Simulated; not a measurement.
# V2Hf2Si2, a composed functional +U: a self-consistent calculation at fixed positions

Program: an electronic-structure code (development build), plane waves with its own PAW datasets. The cell is a known structure type with other elements put in, at an estimated volume. It was generated, and needn't be a real material.

## Input

Lengths are in Å, energies in eV and positions fractional. Keys for the starting density, mixing and convergence are left out.

```yaml
crystal:
  lattice:
    - [3.765655, 0.0, 0.0]
    - [0.0, 3.765655, 0.0]
    - [0.0, 0.0, 7.349906]
  atoms:
    - { symbol: V, position: [0.0, 0.0, 0.0] }
    - { symbol: V, position: [0.5, 0.5, 0.0] }
    - { symbol: Hf, position: [0.5, 0.0, 0.64] }
    - { symbol: Hf, position: [0.0, 0.5, 0.36] }
    - { symbol: Si, position: [0.5, 0.0, 0.255] }
    - { symbol: Si, position: [0.0, 0.5, 0.745] }
kpoints:
  mp_grid: { grid: [5, 5, 3], shift: [0.0, 0.0, 0.0] }
magnetization:
  spin_polarized: false
scf:
  occupations: { method: fermi_dirac }
  lower_state_search: "off"
hamiltonian:
  pseudopotentials: { kind: paw }
  xc: { exchange: { rpbe: 0.67, b88: 0.33 }, correlation: pbesol }
  hubbard:
    projectors: all-electron-ortho-atomic
    sites: [{ species: V, l: d, u_eff: 2.39 }]
basis:
  ecutwfc: 420
```

## Result

- Free energy: -38633.9851 eV per cell, -6438.9975 eV per atom (its zero depends on the PAW datasets)
- Energy extrapolated to zero smearing: -38633.9242 eV per cell
- Valence electrons: 86
- k-points at the start of the run: 12
- Spin: not polarised

Electrons near each atom are the smooth valence density's integral over a sphere (radii in Å: V 1.40, Hf 1.40, Si 1.40). The spheres may overlap, only waves up to 11 Å⁻¹ are summed, and the values aren't ionic charges.

| Atom | Electrons |
|---|---|
| V 1 | 12.22 |
| V 2 | 12.22 |
| Hf 3 | 23.93 |
| Hf 4 | 23.93 |
| Si 5 | 3.65 |
| Si 6 | 3.65 |

Eigenvalues of the Hubbard occupation matrices (for one spin):

- V 1 3d: 0.25 0.33 0.33 0.46 0.61
- V 2 3d: 0.25 0.33 0.33 0.46 0.61

Long-wave Fourier components of the smooth valence density, as its integral over the cell times exp(-iG·r), in electrons:

| h k l | d, Å | Re | Im |
|---|---|---|---|
| 0 0 1 | 7.350 | -6.95 | 0.00 |
| 0 0 2 | 3.675 | 8.23 | 0.00 |
| 0 1 1 | 3.351 | 0.00 | 25.7 |
| 0 1 -1 | 3.351 | 0.00 | -25.7 |
| 1 0 1 | 3.351 | 0.00 | -25.7 |
| 1 0 -1 | 3.351 | 0.00 | 25.7 |
| 1 1 0 | 2.663 | -18.2 | 0.00 |
| 1 -1 0 | 2.663 | -18.2 | 0.00 |
| 0 1 2 | 2.630 | 0.00 | -30.8 |
| 0 1 -2 | 2.630 | 0.00 | 30.8 |
| 1 0 2 | 2.630 | 0.00 | 30.8 |
| 1 0 -2 | 2.630 | 0.00 | -30.8 |
| 1 1 1 | 2.503 | 33.6 | 0.00 |
| 1 1 -1 | 2.503 | 33.6 | 0.00 |

This state isn't known to be the ground state.
